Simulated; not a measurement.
# Ag5, PBE: a self-consistent calculation at fixed positions

Program: an electronic-structure code (development build), plane waves with its own PAW datasets. The cell is a crystal's, with a point defect. It was generated, and needn't be a real material.

## Input

Lengths are in Å, energies in eV and positions fractional. Keys for the starting density, mixing and convergence are left out.

```yaml
crystal:
  lattice:
    - [5.384018, -0.039483, 0.113747]
    - [-2.726203, 4.828883, -0.031724]
    - [0.093989, 0.023995, 4.719688]
  atoms:
    - { symbol: Ag, position: [0.273804, 0.639574, 0.003915] }
    - { symbol: Ag, position: [0.639037, 0.327091, 0.993328] }
    - { symbol: Ag, position: [0.49514, 0.978261, 0.512317] }
    - { symbol: Ag, position: [0.536586, 0.486158, 0.496865] }
    - { symbol: Ag, position: [0.048348, 0.536112, 0.492789] }
kpoints:
  mp_grid: { grid: [4, 4, 4], shift: [0.0, 0.5, 0.0] }
magnetization:
  spin_polarized: false
scf:
  occupations: { method: fermi_dirac }
  lower_state_search: "off"
hamiltonian:
  pseudopotentials: { kind: paw }
  xc: pbe
basis:
  ecutwfc: 420
```

## Result

- Free energy: -37950.5558 eV per cell, -7590.1112 eV per atom (its zero depends on the PAW datasets)
- Energy extrapolated to zero smearing: -37950.5283 eV per cell
- Valence electrons: 95
- k-points at the start of the run: 32
- Spin: not polarised

Electrons near each atom are the smooth valence density's integral over a sphere (radii in Å: Ag 1.40). The spheres may overlap, only waves up to 11 Å⁻¹ are summed, and the values aren't ionic charges.

| Atom | Electrons |
|---|---|
| Ag 1 | 18.07 |
| Ag 2 | 18.01 |
| Ag 3 | 18.13 |
| Ag 4 | 18.13 |
| Ag 5 | 18.26 |

Long-wave Fourier components of the smooth valence density, as its integral over the cell times exp(-iG·r), in electrons:

| h k l | d, Å | Re | Im |
|---|---|---|---|
| 0 1 0 | 4.809 | -33.3 | 2.54 |
| 1 -1 0 | 4.725 | -33.1 | -4.90 |
| 0 0 1 | 4.716 | -15.8 | 0.47 |
| 1 0 0 | 4.666 | -28.6 | -5.14 |
| 1 -1 1 | 3.391 | 0.58 | -1.33 |
| 1 0 1 | 3.387 | 2.27 | -3.32 |
| 0 1 1 | 3.385 | -0.92 | -3.44 |
| 0 1 -1 | 3.349 | -2.39 | -7.14 |
| 1 -1 -1 | 3.288 | -0.68 | 0.04 |
| 1 0 -1 | 3.251 | 3.91 | 0.09 |
| 1 -2 0 | 2.772 | 13.1 | 10.9 |
| 1 1 0 | 2.736 | 11.5 | 10.9 |
| 2 -1 0 | 2.690 | 11.8 | 19.3 |
| 0 2 0 | 2.404 | 21.9 | -1.60 |

This state isn't known to be the ground state.
